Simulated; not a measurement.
# Mg2Cu4O6, r2SCAN: a self-consistent calculation at fixed positions

Program: an electronic-structure code (development build), plane waves with its own PAW datasets. The cell is strained, with displaced atoms. It was generated, and needn't be a real material.

## Input

Lengths are in Å, energies in eV and positions fractional. Keys for the starting density, mixing and convergence are left out.

```yaml
crystal:
  lattice:
    - [3.923173, 0.027719, -0.006449]
    - [0.064793, 9.251667, 0.081949]
    - [-0.005143, 0.027959, 3.128162]
  atoms:
    - { symbol: Mg, position: [0.229156, 0.260719, 0.400279] }
    - { symbol: Mg, position: [0.832589, 0.733219, 0.643368] }
    - { symbol: Cu, position: [0.763938, 0.099285, 0.93279] }
    - { symbol: Cu, position: [0.73205, 0.399677, 0.778118] }
    - { symbol: Cu, position: [0.298238, 0.915656, 0.212795] }
    - { symbol: Cu, position: [0.22132, 0.596345, 0.220629] }
    - { symbol: O, position: [0.805692, 0.251145, 0.4298] }
    - { symbol: O, position: [0.269646, 0.742751, 0.557294] }
    - { symbol: O, position: [0.217753, 0.086714, 0.818709] }
    - { symbol: O, position: [0.186986, 0.406476, 0.860286] }
    - { symbol: O, position: [0.727317, 0.871549, 0.176165] }
    - { symbol: O, position: [0.694113, 0.601084, 0.142529] }
kpoints:
  mp_grid: { grid: [5, 2, 6], shift: [0.0, 0.0, 0.5] }
magnetization:
  spin_polarized: false
scf:
  occupations: { method: methfessel_paxton, width: 0.0143 }
  lower_state_search: "off"
hamiltonian:
  pseudopotentials: { kind: paw }
  xc: r2scan
basis:
  ecutwfc: 500
```

## Result

- Free energy: -33785.7998 eV per cell, -2815.4833 eV per atom (its zero depends on the PAW datasets)
- Energy extrapolated to zero smearing: -33785.7998 eV per cell
- Valence electrons: 132
- k-points at the start of the run: 30
- Spin: not polarised

Electrons near each atom are the smooth valence density's integral over a sphere (radii in Å: Mg 1.40, Cu 1.40, O 0.95). The spheres may overlap, only waves up to 11 Å⁻¹ are summed, and the values aren't ionic charges.

| Atom | Electrons |
|---|---|
| Mg 1 | 10.55 |
| Mg 2 | 10.53 |
| Cu 3 | 18.95 |
| Cu 4 | 19.41 |
| Cu 5 | 19.32 |
| Cu 6 | 19.47 |
| O 7 | 5.89 |
| O 8 | 5.87 |
| O 9 | 5.73 |
| O 10 | 5.77 |
| O 11 | 5.78 |
| O 12 | 5.73 |

Long-wave Fourier components of the smooth valence density, as its integral over the cell times exp(-iG·r), in electrons:

| h k l | d, Å | Re | Im |
|---|---|---|---|
| 0 1 0 | 9.250 | -1.64 | -0.40 |
| 0 2 0 | 4.625 | 3.15 | -1.60 |
| 1 0 0 | 3.923 | 4.34 | -0.12 |
| 1 1 0 | 3.630 | 14.3 | -4.00 |
| 1 -1 0 | 3.593 | -22.4 | 2.38 |
| 0 0 1 | 3.128 | 13.0 | -7.11 |
| 0 3 0 | 3.083 | 6.64 | -0.57 |
| 1 2 0 | 3.013 | -6.11 | -12.1 |
| 0 1 1 | 2.979 | 31.6 | -11.0 |
| 1 -2 0 | 2.971 | -6.02 | 3.63 |
| 0 1 -1 | 2.947 | -13.9 | 2.57 |
| 0 2 1 | 2.613 | 20.7 | -12.4 |
| 0 2 -1 | 2.570 | 31.7 | -4.18 |
| 1 0 -1 | 2.450 | 32.8 | 5.99 |

This state isn't known to be the ground state.
